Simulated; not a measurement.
# Y8Sb6, r2SCAN: a self-consistent calculation at fixed positions

Program: an electronic-structure code (development build), plane waves with its own PAW datasets. The cell is strained, with displaced atoms. It was generated, and needn't be a real material.

## Input

Lengths are in Å, energies in eV and positions fractional. Keys for the starting density, mixing and convergence are left out.

```yaml
crystal:
  lattice:
    - [-4.572764, 4.52431, 4.536224]
    - [4.522865, -4.55832, 4.520335]
    - [4.537155, 4.522711, -4.570233]
  atoms:
    - { symbol: "Y", position: [0.146904, 0.125991, 0.154039] }
    - { symbol: "Y", position: [0.876154, 0.517679, 0.019753] }
    - { symbol: "Y", position: [0.494413, 0.992167, 0.336633] }
    - { symbol: "Y", position: [0.973536, 0.838498, 0.487063] }
    - { symbol: "Y", position: [0.377677, 0.515691, 0.013598] }
    - { symbol: "Y", position: [0.662729, 0.647311, 0.66652] }
    - { symbol: "Y", position: [0.007681, 0.37366, 0.5075] }
    - { symbol: "Y", position: [0.484737, 0.002294, 0.853895] }
    - { symbol: Sb, position: [0.280539, 0.643025, 0.401209] }
    - { symbol: Sb, position: [0.372701, 0.238766, 0.631782] }
    - { symbol: Sb, position: [0.751225, 0.879121, 0.098826] }
    - { symbol: Sb, position: [0.150922, 0.764499, 0.898012] }
    - { symbol: Sb, position: [0.608725, 0.361359, 0.232163] }
    - { symbol: Sb, position: [0.884739, 0.142414, 0.729959] }
kpoints:
  mp_grid: { grid: [3, 3, 3], shift: [0.0, 0.5, 0.0] }
magnetization:
  spin_polarized: false
scf:
  occupations: { method: fermi_dirac }
  lower_state_search: "off"
hamiltonian:
  pseudopotentials: { kind: paw }
  xc: r2scan
basis:
  ecutwfc: 500
```

## Result

- Free energy: -69888.1295 eV per cell, -4992.0092 eV per atom (its zero depends on the PAW datasets)
- Energy extrapolated to zero smearing: -69887.9329 eV per cell
- Valence electrons: 178
- k-points at the start of the run: 14
- Spin: not polarised

Electrons near each atom are the smooth valence density's integral over a sphere (radii in Å: Y 1.40, Sb 1.40). The spheres may overlap, only waves up to 11 Å⁻¹ are summed, and the values aren't ionic charges.

| Atom | Electrons |
|---|---|
| Y 1 | 8.93 |
| Y 2 | 8.89 |
| Y 3 | 8.96 |
| Y 4 | 8.90 |
| Y 5 | 8.93 |
| Y 6 | 8.90 |
| Y 7 | 8.88 |
| Y 8 | 8.97 |
| Sb 9 | 13.35 |
| Sb 10 | 13.33 |
| Sb 11 | 13.42 |
| Sb 12 | 13.45 |
| Sb 13 | 13.40 |
| Sb 14 | 13.31 |

Long-wave Fourier components of the smooth valence density, as the integral over the cell of the density times exp(-iG·r), in electrons:

| h k l | d, Å | Re | Im |
|---|---|---|---|
| 1 0 -1 | 6.441 | -2.50 | -1.10 |
| 1 -1 0 | 6.427 | -0.97 | -2.05 |
| 0 1 -1 | 6.425 | 0.24 | 3.74 |
| 0 0 1 | 6.376 | 2.80 | -0.14 |
| 1 0 0 | 6.376 | -3.70 | -2.45 |
| 0 1 0 | 6.370 | 2.71 | 3.25 |
| 1 -1 -1 | 4.530 | 3.13 | -3.99 |
| 1 1 -1 | 4.528 | -1.82 | 3.38 |
| 1 -1 1 | 4.523 | -2.00 | -4.48 |
| 2 -1 -1 | 3.716 | -2.84 | 19.0 |
| 1 1 -2 | 3.715 | -4.55 | -7.28 |
| 1 -2 1 | 3.707 | -2.65 | -16.2 |
| 1 0 -2 | 3.706 | -4.78 | -13.1 |
| 2 0 -1 | 3.706 | 4.98 | -16.1 |

This state isn't known to be the ground state.
